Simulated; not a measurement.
# F12Mn2Rb4Na2, PBE: a self-consistent calculation at fixed positions

Program: an electronic-structure code (development build), plane waves with its own PAW datasets. The cell is a slab in vacuum. It was generated, and needn't be a real material.

## Input

Lengths are in Å, energies in eV and positions fractional. Keys for the starting density, mixing and convergence are left out.

```yaml
crystal:
  lattice:
    - [6.095326, 0.0, 0.0]
    - [2.751627, -5.190292, 0.0]
    - [0.0, 0.0, 21.760929]
  atoms:
    - { symbol: F, position: [0.511423, 0.059325, 0.146772] }
    - { symbol: F, position: [0.11217, 0.780521, 0.366915] }
    - { symbol: F, position: [0.169743, 0.750465, 0.035198] }
    - { symbol: F, position: [0.733851, 0.442229, 0.263964] }
    - { symbol: Mn, position: [0.886749, 0.878948, 0.081728] }
    - { symbol: Mn, position: [0.430297, 0.602569, 0.31035] }
    - { symbol: Rb, position: [0.186383, 0.216186, 0.032573] }
    - { symbol: Rb, position: [0.795057, 0.946644, 0.252276] }
    - { symbol: Rb, position: [0.471815, 0.582579, 0.143011] }
    - { symbol: Rb, position: [0.067049, 0.296924, 0.365646] }
    - { symbol: F, position: [0.967295, 0.065126, 0.13427] }
    - { symbol: F, position: [0.585545, 0.764584, 0.355788] }
    - { symbol: F, position: [0.968304, 0.628999, 0.135187] }
    - { symbol: F, position: [0.553132, 0.344214, 0.362414] }
    - { symbol: F, position: [0.705048, 0.737354, 0.035063] }
    - { symbol: F, position: [0.305349, 0.440244, 0.261365] }
    - { symbol: F, position: [0.721554, 0.183369, 0.034382] }
    - { symbol: F, position: [0.312189, 0.899262, 0.255975] }
    - { symbol: Na, position: [0.137591, 0.250424, 0.195362] }
    - { symbol: Na, position: [0.721171, 0.919467, 0.42122] }
kpoints:
  mp_grid: { grid: [4, 4, 1], shift: [0.0, 0.0, 0.0] }
magnetization:
  spin_polarized: false
scf:
  occupations: { method: fermi_dirac }
  lower_state_search: "off"
hamiltonian:
  pseudopotentials: { kind: paw }
  xc: pbe
basis:
  ecutwfc: 420
```

## Result

- Free energy: -33554.4780 eV per cell, -1677.7239 eV per atom (its zero depends on the PAW datasets)
- Energy extrapolated to zero smearing: -33554.0845 eV per cell
- Valence electrons: 168
- k-points at the start of the run: 10
- Spin: not polarised

Electrons near each atom are the smooth valence density's integral over a sphere (radii in Å: F 0.96, Mn 1.40, Rb 1.40, Na 1.40). The spheres may overlap, only waves up to 11 Å⁻¹ are summed, and the values aren't ionic charges.

| Atom | Electrons |
|---|---|
| F 1 | 6.67 |
| F 2 | 6.67 |
| F 3 | 6.69 |
| F 4 | 6.71 |
| Mn 5 | 15.87 |
| Mn 6 | 15.80 |
| Rb 7 | 7.45 |
| Rb 8 | 7.47 |
| Rb 9 | 7.46 |
| Rb 10 | 7.45 |
| F 11 | 6.75 |
| F 12 | 6.73 |
| F 13 | 6.76 |
| F 14 | 6.76 |
| F 15 | 6.65 |
| F 16 | 6.74 |
| F 17 | 6.67 |
| F 18 | 6.71 |
| Na 19 | 8.38 |
| Na 20 | 8.30 |

Long-wave Fourier components of the smooth valence density, as the integral over the cell of the density times exp(-iG·r), in electrons:

| h k l | d, Å | Re | Im |
|---|---|---|---|
| 0 0 1 | 21.761 | 30.0 | -115 |
| 0 0 2 | 10.880 | -17.4 | -9.61 |
| 0 0 3 | 7.254 | 31.4 | -29.3 |
| 0 0 4 | 5.440 | -13.6 | -33.6 |
| 1 0 0 | 5.385 | -0.30 | 6.73 |
| 1 0 1 | 5.228 | 17.6 | 10.8 |
| 1 0 -1 | 5.228 | 20.6 | -2.56 |
| 0 1 0 | 5.190 | 6.83 | 18.8 |
| 1 1 0 | 5.124 | 10.1 | 13.5 |
| 0 1 1 | 5.049 | 24.4 | 3.85 |
| 0 1 -1 | 5.049 | 2.75 | -1.91 |
| 1 1 1 | 4.988 | 0.95 | -1.51 |
| 1 1 -1 | 4.988 | -6.02 | 19.6 |
| 1 0 2 | 4.827 | 21.7 | -6.09 |

This state isn't known to be the ground state. Spin polarisation was switched off, and a magnetic state may lie much lower.
